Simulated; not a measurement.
# Dy4Ni8, PBE: a self-consistent calculation at fixed positions

Program: an electronic-structure code (development build), plane waves with its own PAW datasets. The cell matches entry 1525323 of the Crystallography Open Database, at 1.030 times its volume per atom.

## Input

Lengths are in Å, energies in eV and positions fractional. Keys for the starting density, mixing and convergence are left out.

```yaml
crystal:
  lattice:
    - [3.60546095, 7.2109219, 3.60546095]
    - [3.60546095, 0.0, 3.60546095]
    - [-3.60546095, 0.0, 3.60546095]
  atoms:
    - { symbol: Dy, position: [0.0, 0.0, 0.0], spin: 5.0 }
    - { symbol: Dy, position: [0.5, 0.0, 0.5], spin: 5.0 }
    - { symbol: Dy, position: [0.25, 0.25, 0.0], spin: 5.0 }
    - { symbol: Dy, position: [0.75, 0.25, 0.5], spin: 5.0 }
    - { symbol: Ni, position: [0.125, 0.625, 0.5], spin: 2.0 }
    - { symbol: Ni, position: [0.625, 0.625, 0.0], spin: 2.0 }
    - { symbol: Ni, position: [0.375, 0.625, 0.75], spin: 2.0 }
    - { symbol: Ni, position: [0.875, 0.625, 0.25], spin: 2.0 }
    - { symbol: Ni, position: [0.375, 0.625, 0.25], spin: 2.0 }
    - { symbol: Ni, position: [0.875, 0.625, 0.75], spin: 2.0 }
    - { symbol: Ni, position: [0.125, 0.125, 0.5], spin: 2.0 }
    - { symbol: Ni, position: [0.625, 0.125, 0.0], spin: 2.0 }
kpoints:
  mp_grid: { grid: [3, 4, 4], shift: [0.5, 0.0, 0.5] }
magnetization:
  spin_polarized: true
scf:
  occupations: { method: cold, width: 0.0372 }
hamiltonian:
  pseudopotentials: { kind: paw }
  xc: pbe
basis:
  ecutwfc: 420
```

## Result

- Free energy: -89143.7753 eV per cell, -7428.6479 eV per atom (its zero depends on the PAW datasets)
- Energy extrapolated to zero smearing: -89143.7730 eV per cell
- Valence electrons: 224
- k-points at the start of the run: 24 (the crystal's symmetry wasn't imposed)
- Spin: collinear

Electrons near each atom are the smooth valence density's integral over a sphere (radii in Å: Dy 1.40, Ni 1.38). The spheres may overlap, only waves up to 11 Å⁻¹ are summed, and the values aren't ionic charges. The spin moments are the program's own, from other spheres that don't overlap.

| Atom | Electrons | Spin moment, μB |
|---|---|---|
| Dy 1 | 17.95 | 4.70 |
| Dy 2 | 17.95 | 4.70 |
| Dy 3 | 17.95 | 4.70 |
| Dy 4 | 17.95 | 4.70 |
| Ni 5 | 17.71 | 0.11 |
| Ni 6 | 17.71 | 0.11 |
| Ni 7 | 17.71 | 0.08 |
| Ni 8 | 17.71 | 0.12 |
| Ni 9 | 17.71 | 0.12 |
| Ni 10 | 17.71 | 0.08 |
| Ni 11 | 17.71 | 0.11 |
| Ni 12 | 17.71 | 0.11 |

Long-wave Fourier components of the smooth valence density, as its integral over the cell times exp(-iG·r), in electrons:

| h k l | d, Å | Re | Im |
|---|---|---|---|
| 1 0 1 | 4.163 | -13.2 | 13.2 |
| 0 1 0 | 4.163 | -13.2 | 13.2 |
| 1 0 -1 | 4.163 | -13.2 | 13.2 |
| 2 1 0 | 4.163 | -13.2 | -13.2 |
| 0 0 2 | 2.549 | 44.1 | 0.00 |
| 1 -1 1 | 2.549 | 44.1 | 0.00 |
| 1 -1 -1 | 2.549 | 44.1 | 0.00 |
| 2 2 0 | 2.549 | 44.1 | 0.00 |
| 3 1 1 | 2.549 | 44.1 | 0.00 |
| 3 1 -1 | 2.549 | 44.1 | 0.00 |
| 0 1 2 | 2.174 | 50.5 | -50.5 |
| 0 1 -2 | 2.174 | 50.5 | -50.5 |
| 1 2 1 | 2.174 | 50.5 | 50.5 |
| 2 1 2 | 2.174 | 50.5 | 50.5 |

This state isn't known to be the ground state. An open f shell has many self-consistent states, and a run often ends in a higher one.
